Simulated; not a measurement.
# SrS, PBE: a self-consistent calculation at fixed positions

Program: an electronic-structure code (development build), plane waves with its own PAW datasets. The cell is a known structure type with other elements put in, then strained and with its atoms displaced. It was generated, and needn't be a real material.

## Input

Lengths are in Å, energies in eV and positions fractional. Keys for the starting density, mixing and convergence are left out.

```yaml
crystal:
  lattice:
    - [-0.023091, 3.08028, 2.943219]
    - [2.900253, -0.033931, 2.954059]
    - [2.849361, 3.040229, 0.01696]
  atoms:
    - { symbol: Sr, position: [0.047897, 0.96573, 0.972401] }
    - { symbol: S, position: [0.434282, 0.515003, 0.512751] }
kpoints:
  mp_grid: { grid: [5, 5, 5], shift: [0.5, 0.0, 0.5] }
magnetization:
  spin_polarized: false
scf:
  occupations: { method: fermi_dirac, width: 0.0383 }
  lower_state_search: "off"
hamiltonian:
  pseudopotentials: { kind: paw }
  xc: pbe
basis:
  ecutwfc: 420
```

## Result

- Free energy: -4450.2518 eV per cell, -2225.1259 eV per atom (its zero depends on the PAW datasets)
- Energy extrapolated to zero smearing: -4450.2518 eV per cell
- Valence electrons: 16
- k-points at the start of the run: 63
- Spin: not polarised

Electrons near each atom are the smooth valence density's integral over a sphere (radii in Å: Sr 1.40, S 1.32). The spheres may overlap, only waves up to 11 Å⁻¹ are summed, and the values aren't ionic charges.

| Atom | Electrons |
|---|---|
| Sr 1 | 8.13 |
| S 2 | 5.43 |

Long-wave Fourier components of the smooth valence density, as the integral over the cell of the density times exp(-iG·r), in electrons:

| h k l | d, Å | Re | Im |
|---|---|---|---|
| 0 1 0 | 3.460 | 1.92 | 1.49 |
| 1 0 0 | 3.442 | 2.08 | -2.98 |
| 1 1 1 | 3.409 | 2.10 | -0.32 |
| 0 0 1 | 3.382 | 1.96 | 1.18 |
| 1 0 1 | 3.076 | 7.48 | 0.34 |
| 1 1 0 | 2.940 | 7.03 | 0.46 |
| 0 1 1 | 2.886 | 6.59 | 1.20 |
| 1 -1 0 | 2.131 | 3.23 | -0.81 |
| 2 1 1 | 2.128 | 3.44 | 0.07 |
| 0 1 -1 | 2.123 | 3.68 | 0.11 |
| 1 1 2 | 2.079 | 3.36 | 0.78 |
| 1 2 1 | 2.069 | 3.27 | 0.86 |
| 1 0 -1 | 2.050 | 2.93 | -0.69 |
| 1 -1 1 | 1.850 | 1.36 | -0.83 |

This state isn't known to be the ground state.
